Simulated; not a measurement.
# HS2Tl, r2SCAN: a self-consistent calculation at fixed positions

Program: an electronic-structure code (development build), plane waves with its own PAW datasets. The cell is a known structure type with other elements put in, at an estimated volume, with no exact symmetry. It was generated, and needn't be a real material.

## Input

Lengths are in Å, energies in eV and positions fractional. Keys for the starting density, mixing and convergence are left out.

```yaml
crystal:
  lattice:
    - [1.84897918, 3.17238688, -0.01064263]
    - [-1.73620691, 3.10727751, 0.00258718]
    - [-1.79882207, 1.0052565, 6.83720174]
  atoms:
    - { symbol: H, position: [0.973495, 0.000906, 0.005055] }
    - { symbol: S, position: [0.257024, 0.492791, 0.809296] }
    - { symbol: S, position: [0.747198, 0.528111, 0.203522] }
    - { symbol: Tl, position: [0.482069, 0.003816, 0.505596] }
kpoints:
  mp_grid: { grid: [6, 6, 3], shift: [0.0, 0.5, 0.5] }
magnetization:
  spin_polarized: false
scf:
  occupations: { method: fermi_dirac }
  lower_state_search: "off"
hamiltonian:
  pseudopotentials: { kind: paw }
  xc: r2scan
basis:
  ecutwfc: 500
```

## Result

- Free energy: -13283.1402 eV per cell, -3320.7851 eV per atom (its zero depends on the PAW datasets)
- Energy extrapolated to zero smearing: -13283.0935 eV per cell
- Valence electrons: 26
- k-points at the start of the run: 54
- Spin: not polarised

Electrons near each atom are the smooth valence density's integral over a sphere (radii in Å: H 0.66, S 1.32, Tl 1.40). The spheres may overlap, only waves up to 11 Å⁻¹ are summed, and the values aren't ionic charges.

| Atom | Electrons |
|---|---|
| H 1 | 0.37 |
| S 2 | 4.99 |
| S 3 | 4.99 |
| Tl 4 | 11.14 |

Long-wave Fourier components of the smooth valence density, as its integral over the cell times exp(-iG·r), in electrons:

| h k l | d, Å | Re | Im |
|---|---|---|---|
| 0 0 1 | 6.832 | -6.97 | 0.23 |
| 0 0 2 | 3.416 | 3.31 | -0.18 |
| 1 0 0 | 3.121 | -6.76 | -0.71 |
| 1 1 0 | 3.103 | -7.00 | -0.51 |
| 0 1 1 | 3.033 | -7.57 | 0.52 |
| 1 0 -1 | 3.027 | 2.45 | 1.00 |
| 1 1 1 | 2.999 | 2.50 | 1.04 |
| 0 1 0 | 2.932 | 2.40 | 0.16 |
| 1 0 1 | 2.681 | 10.3 | 0.33 |
| 1 1 -1 | 2.679 | 10.2 | 0.70 |
| 0 1 2 | 2.636 | 9.70 | -1.08 |
| 1 0 -2 | 2.513 | -7.09 | -1.04 |
| 1 1 2 | 2.489 | -6.90 | 0.25 |
| 0 1 -1 | 2.449 | -6.31 | -0.02 |

This state isn't known to be the ground state.
